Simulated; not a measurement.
# Ba3F6, PBE: a self-consistent calculation at fixed positions

Program: an electronic-structure code (development build), plane waves with its own PAW datasets. The cell is a slab in vacuum. It was generated, and needn't be a real material.

## Input

Lengths are in Å, energies in eV and positions fractional. Keys for the starting density, mixing and convergence are left out.

```yaml
crystal:
  lattice:
    - [4.202711, 0.0, 0.0]
    - [2.177401, -3.497292, 0.0]
    - [0.0, 0.0, 25.81438206]
  atoms:
    - { symbol: Ba, position: [0.170229, 0.207277, 0.36298885] }
    - { symbol: Ba, position: [0.452389, 0.604091, 0.49887902] }
    - { symbol: Ba, position: [0.775474, 0.960192, 0.64374784] }
    - { symbol: F, position: [0.472438, 0.553622, 0.3933001] }
    - { symbol: F, position: [0.791257, 0.961078, 0.53110348] }
    - { symbol: F, position: [0.1097, 0.377944, 0.67408064] }
    - { symbol: F, position: [0.827882, 0.848214, 0.32591936] }
    - { symbol: F, position: [0.133589, 0.268943, 0.46075475] }
    - { symbol: F, position: [0.465461, 0.651223, 0.60475127] }
kpoints:
  mp_grid: { grid: [5, 5, 1], shift: [0.0, 0.0, 0.0] }
magnetization:
  spin_polarized: false
scf:
  occupations: { method: fermi_dirac }
hamiltonian:
  pseudopotentials: { kind: paw }
  xc: pbe
basis:
  ecutwfc: 420
efield:
  axis: 3
  dipole_correction: true
```

## Result

- Free energy: -22715.2874 eV per cell, -2523.9208 eV per atom (its zero depends on the PAW datasets)
- Energy extrapolated to zero smearing: -22715.2874 eV per cell
- Valence electrons: 72
- k-points at the start of the run: 13
- Spin: not polarised

Electrons near each atom are the smooth valence density's integral over a sphere (radii in Å: Ba 1.40, F 0.96). The spheres may overlap, only waves up to 11 Å⁻¹ are summed, and the values aren't ionic charges.

| Atom | Electrons |
|---|---|
| Ba 1 | 7.48 |
| Ba 2 | 7.46 |
| Ba 3 | 7.51 |
| F 4 | 6.74 |
| F 5 | 6.74 |
| F 6 | 6.75 |
| F 7 | 6.71 |
| F 8 | 6.74 |
| F 9 | 6.72 |

Long-wave Fourier components of the smooth valence density, as its integral over the cell times exp(-iG·r), in electrons:

| h k l | d, Å | Re | Im |
|---|---|---|---|
| 0 0 1 | 25.814 | -53.4 | -0.27 |
| 0 0 2 | 12.907 | 13.6 | 0.98 |
| 0 0 3 | 8.605 | 14.9 | -1.82 |
| 0 0 4 | 6.454 | -14.4 | 1.95 |
| 0 0 5 | 5.163 | -4.65 | -0.99 |
| 0 0 6 | 4.302 | 18.8 | -0.43 |
| 0 0 7 | 3.688 | -16.3 | 1.22 |
| 1 1 0 | 3.637 | -2.51 | 2.26 |
| 1 1 1 | 3.601 | -2.49 | -0.46 |
| 1 1 -1 | 3.601 | -0.46 | 0.52 |
| 1 0 0 | 3.568 | -0.22 | -0.34 |
| 1 0 1 | 3.534 | 2.48 | 0.90 |
| 1 0 -1 | 3.534 | 3.41 | 1.00 |
| 1 1 2 | 3.501 | 11.8 | -4.75 |

This state isn't known to be the ground state.
